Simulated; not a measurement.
# Cl2Br6, r2SCAN: a self-consistent calculation at fixed positions

Program: an electronic-structure code (development build), plane waves with its own PAW datasets. The cell is a known structure type with other elements put in, at an estimated volume. It was generated, and needn't be a real material.

## Input

Lengths are in Å, energies in eV and positions fractional. Keys for the starting density, mixing and convergence are left out.

```yaml
crystal:
  lattice:
    - [3.988085, 6.907563, 0.0]
    - [-3.988085, 6.907563, 0.0]
    - [0.0, 0.0, 4.460108]
  atoms:
    - { symbol: Cl, position: [0.6667, 0.6666, 0.25] }
    - { symbol: Cl, position: [0.3334, 0.3333, 0.75] }
    - { symbol: Br, position: [0.2996, 0.0863, 0.25] }
    - { symbol: Br, position: [0.9137, 0.3859, 0.75] }
    - { symbol: Br, position: [0.6141, 0.2996, 0.25] }
    - { symbol: Br, position: [0.7004, 0.9137, 0.75] }
    - { symbol: Br, position: [0.0863, 0.6141, 0.25] }
    - { symbol: Br, position: [0.3859, 0.7004, 0.75] }
kpoints:
  mp_grid: { grid: [3, 3, 4], shift: [0.0, 0.0, 0.0] }
magnetization:
  spin_polarized: false
scf:
  occupations: { method: fermi_dirac }
  lower_state_search: "off"
hamiltonian:
  pseudopotentials: { kind: paw }
  xc: r2scan
basis:
  ecutwfc: 500
```

## Result

- Free energy: -18918.2683 eV per cell, -2364.7835 eV per atom (its zero depends on the PAW datasets)
- Energy extrapolated to zero smearing: -18918.0193 eV per cell
- Valence electrons: 56
- k-points at the start of the run: 15
- Spin: not polarised

Electrons near each atom are the smooth valence density's integral over a sphere (radii in Å: Cl 1.28, Br 1.40). The spheres may overlap, only waves up to 11 Å⁻¹ are summed, and the values aren't ionic charges.

| Atom | Electrons |
|---|---|
| Cl 1 | 5.89 |
| Cl 2 | 5.89 |
| Br 3 | 5.74 |
| Br 4 | 5.74 |
| Br 5 | 5.74 |
| Br 6 | 5.74 |
| Br 7 | 5.74 |
| Br 8 | 5.74 |

Long-wave Fourier components of the smooth valence density, as its integral over the cell times exp(-iG·r), in electrons:

| h k l | d, Å | Re | Im |
|---|---|---|---|
| 0 1 0 | 6.908 | -8.43 | 0.00 |
| 1 0 0 | 6.908 | -8.43 | 0.00 |
| 1 1 0 | 6.908 | -8.43 | 0.00 |
| 1 -1 0 | 3.988 | -0.28 | -0.01 |
| 1 2 0 | 3.988 | -0.28 | 0.00 |
| 2 1 0 | 3.988 | -0.28 | 0.00 |
| 0 1 1 | 3.747 | 1.31 | 0.00 |
| 0 1 -1 | 3.747 | -1.31 | 0.00 |
| 1 0 1 | 3.747 | 1.31 | 0.00 |
| 1 0 -1 | 3.747 | -1.31 | 0.00 |
| 1 1 1 | 3.747 | -1.31 | 0.00 |
| 1 1 -1 | 3.747 | 1.31 | 0.00 |
| 0 2 0 | 3.454 | -5.41 | 0.00 |
| 2 0 0 | 3.454 | -5.41 | 0.00 |

This state isn't known to be the ground state.
